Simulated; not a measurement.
# N4Y4, a composed functional: a self-consistent calculation at fixed positions

Program: an electronic-structure code (development build), plane waves with its own PAW datasets. The cell is strained, with displaced atoms. It was generated, and needn't be a real material.

## Input

Lengths are in Å, energies in eV and positions fractional. Keys for the starting density, mixing and convergence are left out.

```yaml
crystal:
  lattice:
    - [-4.812883, -0.016031, -0.005995]
    - [0.005995, 0.01002, 4.811016]
    - [2.42547, 4.831722, 2.418526]
  atoms:
    - { symbol: "N", position: [0.030409, 0.988949, 0.01942] }
    - { symbol: "N", position: [0.52702, 0.485241, 0.005626] }
    - { symbol: "N", position: [0.712218, 0.780396, 0.482276] }
    - { symbol: "N", position: [0.235167, 0.269084, 0.500008] }
    - { symbol: "Y", position: [0.781798, 0.279059, 0.473866] }
    - { symbol: "Y", position: [0.260954, 0.746824, 0.509524] }
    - { symbol: "Y", position: [0.030894, 0.519551, 0.01062] }
    - { symbol: "Y", position: [0.503728, 0.993397, 0.002592] }
kpoints:
  mp_grid: { grid: [4, 4, 4], shift: [0.0, 0.5, 0.0] }
magnetization:
  spin_polarized: false
scf:
  occupations: { method: fermi_dirac }
  lower_state_search: "off"
hamiltonian:
  pseudopotentials: { kind: paw }
  xc:
    exchange: { pbe: { weight: 1.0, kappa: 0.491, mu: 0.2247 } }
    correlation: lyp
basis:
  ecutwfc: 420
```

## Result

- Free energy: -16915.7290 eV per cell, -2114.4661 eV per atom (its zero depends on the PAW datasets)
- Energy extrapolated to zero smearing: -16915.7279 eV per cell
- Valence electrons: 64
- k-points at the start of the run: 32
- Spin: not polarised

Electrons near each atom are the smooth valence density's integral over a sphere (radii in Å: N 1.02, Y 1.40). The spheres may overlap, only waves up to 11 Å⁻¹ are summed, and the values aren't ionic charges.

| Atom | Electrons |
|---|---|
| N 1 | 4.89 |
| N 2 | 4.95 |
| N 3 | 4.90 |
| N 4 | 4.96 |
| Y 5 | 9.27 |
| Y 6 | 9.20 |
| Y 7 | 9.15 |
| Y 8 | 9.18 |

Long-wave Fourier components of the smooth valence density, as its integral over the cell times exp(-iG·r), in electrons:

| h k l | d, Å | Re | Im |
|---|---|---|---|
| 0 0 1 | 4.819 | 0.08 | -2.72 |
| 1 0 -1 | 4.317 | -2.44 | -0.11 |
| 0 1 1 | 4.312 | 0.17 | 1.08 |
| 0 1 0 | 4.297 | -1.10 | 1.17 |
| 1 0 0 | 4.294 | 0.18 | -1.56 |
| 1 -1 -1 | 3.407 | 0.08 | -4.49 |
| 1 1 0 | 3.398 | -0.16 | -1.65 |
| 1 -1 -2 | 2.792 | -6.08 | 2.07 |
| 1 1 -1 | 2.780 | -5.27 | 3.09 |
| 1 1 1 | 2.775 | -5.77 | 2.66 |
| 1 -1 0 | 2.772 | -6.66 | 1.54 |
| 1 0 -2 | 2.680 | 2.84 | -0.46 |
| 0 1 2 | 2.677 | 0.73 | 0.63 |
| 0 1 -1 | 2.667 | 1.33 | 0.62 |

This state isn't known to be the ground state.
